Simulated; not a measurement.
# Au3Ga3Mg3, PBEsol: a self-consistent calculation at fixed positions

Program: an electronic-structure code (development build), plane waves with its own PAW datasets. The cell is strained, with displaced atoms. It was generated, and needn't be a real material.

## Input

Lengths are in Å, energies in eV and positions fractional. Keys for the starting density, mixing and convergence are left out.

```yaml
crystal:
  lattice:
    - [7.357604, -0.15351, 0.145094]
    - [-3.811746, 6.348732, -0.098764]
    - [0.066437, -0.013862, 3.362737]
  atoms:
    - { symbol: Au, position: [0.996919, 0.0008, 0.997715] }
    - { symbol: Au, position: [0.32936, 0.661262, 0.504134] }
    - { symbol: Au, position: [0.665504, 0.327197, 0.492383] }
    - { symbol: Ga, position: [0.285157, 0.999337, 0.495708] }
    - { symbol: Ga, position: [0.711175, 0.711812, 0.512955] }
    - { symbol: Ga, position: [0.006918, 0.286242, 0.514554] }
    - { symbol: Mg, position: [0.614282, 0.002584, 0.992742] }
    - { symbol: Mg, position: [0.384412, 0.387987, 0.0054] }
    - { symbol: Mg, position: [0.001356, 0.613499, 0.991619] }
kpoints:
  mp_grid: { grid: [3, 3, 5], shift: [0.5, 0.0, 0.5] }
magnetization:
  spin_polarized: false
scf:
  occupations: { method: gaussian, width: 0.0624 }
  lower_state_search: "off"
hamiltonian:
  pseudopotentials: { kind: paw }
  xc: pbesol
basis:
  ecutwfc: 420
```

## Result

- Free energy: -55991.1100 eV per cell, -6221.2344 eV per atom (its zero depends on the PAW datasets)
- Energy extrapolated to zero smearing: -55991.1078 eV per cell
- Valence electrons: 126
- k-points at the start of the run: 23
- Spin: not polarised

Electrons near each atom are the smooth valence density's integral over a sphere (radii in Å: Au 1.40, Ga 1.40, Mg 1.40). The spheres may overlap, only waves up to 11 Å⁻¹ are summed, and the values aren't ionic charges.

| Atom | Electrons |
|---|---|
| Au 1 | 18.04 |
| Au 2 | 18.05 |
| Au 3 | 18.01 |
| Ga 4 | 12.11 |
| Ga 5 | 12.12 |
| Ga 6 | 12.17 |
| Mg 7 | 9.04 |
| Mg 8 | 9.03 |
| Mg 9 | 9.03 |

Long-wave Fourier components of the smooth valence density, as its integral over the cell times exp(-iG·r), in electrons:

| h k l | d, Å | Re | Im |
|---|---|---|---|
| 1 -1 0 | 6.458 | 1.92 | 1.09 |
| 0 1 0 | 6.268 | 1.72 | -0.77 |
| 1 0 0 | 6.227 | 2.09 | -0.64 |
| 1 -2 0 | 3.699 | 16.4 | -7.33 |
| 2 -1 0 | 3.674 | 17.6 | 6.64 |
| 1 1 0 | 3.569 | 16.3 | -4.50 |
| 0 0 1 | 3.361 | -19.3 | 1.79 |
| 2 -2 0 | 3.229 | 2.27 | 2.22 |
| 0 2 0 | 3.134 | 2.03 | -1.41 |
| 2 0 0 | 3.114 | 1.28 | -1.24 |
| 1 -1 1 | 3.029 | 12.9 | 0.29 |
| 1 0 1 | 2.995 | 14.2 | 2.11 |
| 0 1 -1 | 2.971 | 15.7 | 0.39 |
| 0 1 1 | 2.953 | 13.5 | 0.14 |

This state isn't known to be the ground state.
